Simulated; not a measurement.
# PbF5BZn, PBE: a self-consistent calculation at fixed positions

Program: an electronic-structure code (development build), plane waves with its own PAW datasets. The cell is a crystal's, with a point defect. It was generated, and needn't be a real material.

## Input

Lengths are in Å, energies in eV and positions fractional. Keys for the starting density, mixing and convergence are left out.

```yaml
crystal:
  lattice:
    - [2.663773, 4.500063, 0.007158]
    - [-2.643702, 4.488475, 0.009762]
    - [-0.009047, -2.987333, 4.701427]
  atoms:
    - { symbol: Pb, position: [0.499896, 0.506948, 0.499505] }
    - { symbol: F, position: [0.237139, 0.601828, 0.747707] }
    - { symbol: F, position: [0.89065, 0.241084, 0.747916] }
    - { symbol: F, position: [0.632235, 0.921684, 0.781455] }
    - { symbol: B, position: [0.744635, 0.38924, 0.239977] }
    - { symbol: F, position: [0.104207, 0.75824, 0.245632] }
    - { symbol: F, position: [0.376707, 0.091911, 0.230174] }
    - { symbol: Zn, position: [0.00253, 0.988246, 0.992907] }
kpoints:
  mp_grid: { grid: [4, 4, 4], shift: [0.0, 0.0, 0.5] }
magnetization:
  spin_polarized: false
scf:
  occupations: { method: fermi_dirac }
  lower_state_search: "off"
hamiltonian:
  pseudopotentials: { kind: paw }
  xc: pbe
total_charge: -1
basis:
  ecutwfc: 420
```

## Result

- Free energy: -19411.9013 eV per cell, -2426.4877 eV per atom (its zero depends on the PAW datasets)
- Energy extrapolated to zero smearing: -19411.8390 eV per cell
- Valence electrons: 65
- k-points at the start of the run: 32
- Spin: not polarised

Electrons near each atom are the smooth valence density's integral over a sphere (radii in Å: Pb 1.40, F 0.96, B 1.15, Zn 1.40). The spheres may overlap, only waves up to 11 Å⁻¹ are summed, and the values aren't ionic charges.

| Atom | Electrons |
|---|---|
| Pb 1 | 12.44 |
| F 2 | 6.73 |
| F 3 | 6.76 |
| F 4 | 6.76 |
| B 5 | 2.55 |
| F 6 | 6.77 |
| F 7 | 6.74 |
| Zn 8 | 12.17 |

Long-wave Fourier components of the smooth valence density, as its integral over the cell times exp(-iG·r), in electrons:

| h k l | d, Å | Re | Im |
|---|---|---|---|
| 0 0 1 | 4.707 | 1.91 | 4.46 |
| 1 0 0 | 4.357 | 1.49 | -3.87 |
| 0 1 0 | 4.344 | 4.85 | 3.03 |
| 1 1 -1 | 4.278 | -1.22 | -1.57 |
| 1 0 -1 | 3.840 | 25.5 | -0.87 |
| 0 1 -1 | 3.826 | 18.8 | 3.31 |
| 1 1 0 | 3.798 | 19.1 | 4.81 |
| 1 0 1 | 2.797 | 6.39 | 1.19 |
| 0 1 1 | 2.796 | 17.8 | -2.29 |
| 1 1 -2 | 2.771 | 14.8 | -3.89 |
| 1 -1 0 | 2.654 | 2.07 | 2.57 |
| 2 1 -1 | 2.614 | 1.54 | -3.57 |
| 1 2 -1 | 2.604 | 0.86 | 4.07 |
| 1 0 -2 | 2.403 | 2.23 | 4.00 |

This state isn't known to be the ground state.
